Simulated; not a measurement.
# GaCr3, LDA +U with spin-orbit coupling: a self-consistent calculation at fixed positions

Program: an electronic-structure code (development build), plane waves with its own PAW datasets. The cell is a known structure type with other elements put in, at an estimated volume. It was generated, and needn't be a real material.

## Input

Lengths are in Å, energies in eV and positions fractional. Keys for the starting density, mixing and convergence are left out.

```yaml
crystal:
  lattice:
    - [3.720325, 0.0, 0.0]
    - [0.0, 3.720325, 0.0]
    - [0.0, 0.0, 3.720325]
  atoms:
    - { symbol: Ga, position: [0.0, 0.0, 0.0] }
    - { symbol: Cr, position: [0.0, 0.5, 0.5], spin: 3, spin_axis: [0.0, 0.0, 1.0] }
    - { symbol: Cr, position: [0.5, 0.0, 0.5], spin: 3, spin_axis: [0.0, 0.0, 1.0] }
    - { symbol: Cr, position: [0.5, 0.5, 0.0], spin: 3, spin_axis: [0.0, 0.0, 1.0] }
kpoints:
  mp_grid: { grid: [5, 5, 5], shift: [0.0, 0.0, 0.0] }
magnetization:
  noncollinear: true
  spin_orbit: true
scf:
  occupations: { method: gaussian, width: 0.0556 }
hamiltonian:
  pseudopotentials: { kind: paw_fr }
  xc: lda
  hubbard:
    projectors: all-electron-ortho-atomic
    sites: [{ species: Cr, l: d, u_eff: 2.93 }]
basis:
  ecutwfc: 420
```

## Result

- Free energy: -13668.3925 eV per cell, -3417.0981 eV per atom (its zero depends on the PAW datasets)
- Energy extrapolated to zero smearing: -13668.3916 eV per cell
- Valence electrons: 55
- k-points at the start of the run: 125 (the crystal's symmetry wasn't imposed)
- Spin: spinor wavefunctions
- Total spin moment of the cell: about (0.0, 0.0, 3.6) μB

Electrons near each atom are the smooth valence density's integral over a sphere (radii in Å: Ga 1.40, Cr 1.40). The spheres may overlap, only waves up to 11 Å⁻¹ are summed, and the values aren't ionic charges. The spin moments are the program's own, under a smooth weight round each atom that overlaps its neighbours', so an atom can show some of a neighbour's spin and they needn't add up to the total.

| Atom | Electrons | Spin moment (x, y, z), μB |
|---|---|---|
| Ga 1 | 12.68 | 0.00, 0.00, -0.01 |
| Cr 2 | 13.63 | 0.00, 0.00, -3.02 |
| Cr 3 | 13.63 | 0.00, 0.00, 3.12 |
| Cr 4 | 13.63 | 0.00, 0.00, 3.12 |

Eigenvalues of the Hubbard occupation matrices (spin and orbital together):

- Cr 2 3d: 0.10 0.11 0.12 0.15 0.15 0.76 0.87 0.91 0.91 0.94
- Cr 3 3d: 0.06 0.08 0.17 0.18 0.19 0.82 0.84 0.87 0.93 0.96
- Cr 4 3d: 0.06 0.08 0.17 0.18 0.19 0.82 0.84 0.87 0.93 0.96

Long-wave Fourier components of the smooth valence density, as the integral over the cell of the density times exp(-iG·r), in electrons:

| h k l | d, Å | Re | Im |
|---|---|---|---|
| 0 0 1 | 3.720 | -0.53 | 0.00 |
| 0 1 0 | 3.720 | -0.53 | 0.00 |
| 1 0 0 | 3.720 | -0.58 | 0.00 |
| 0 1 1 | 2.631 | -0.10 | 0.00 |
| 0 1 -1 | 2.631 | -0.10 | 0.00 |
| 1 0 1 | 2.631 | -0.12 | 0.00 |
| 1 0 -1 | 2.631 | -0.12 | 0.00 |
| 1 1 0 | 2.631 | -0.12 | 0.00 |
| 1 -1 0 | 2.631 | -0.12 | 0.00 |
| 1 1 1 | 2.148 | 28.7 | 0.00 |
| 1 1 -1 | 2.148 | 28.7 | 0.00 |
| 1 -1 1 | 2.148 | 28.7 | 0.00 |
| 1 -1 -1 | 2.148 | 28.7 | 0.00 |
| 0 0 2 | 1.860 | 24.9 | 0.00 |

This state isn't known to be the ground state.
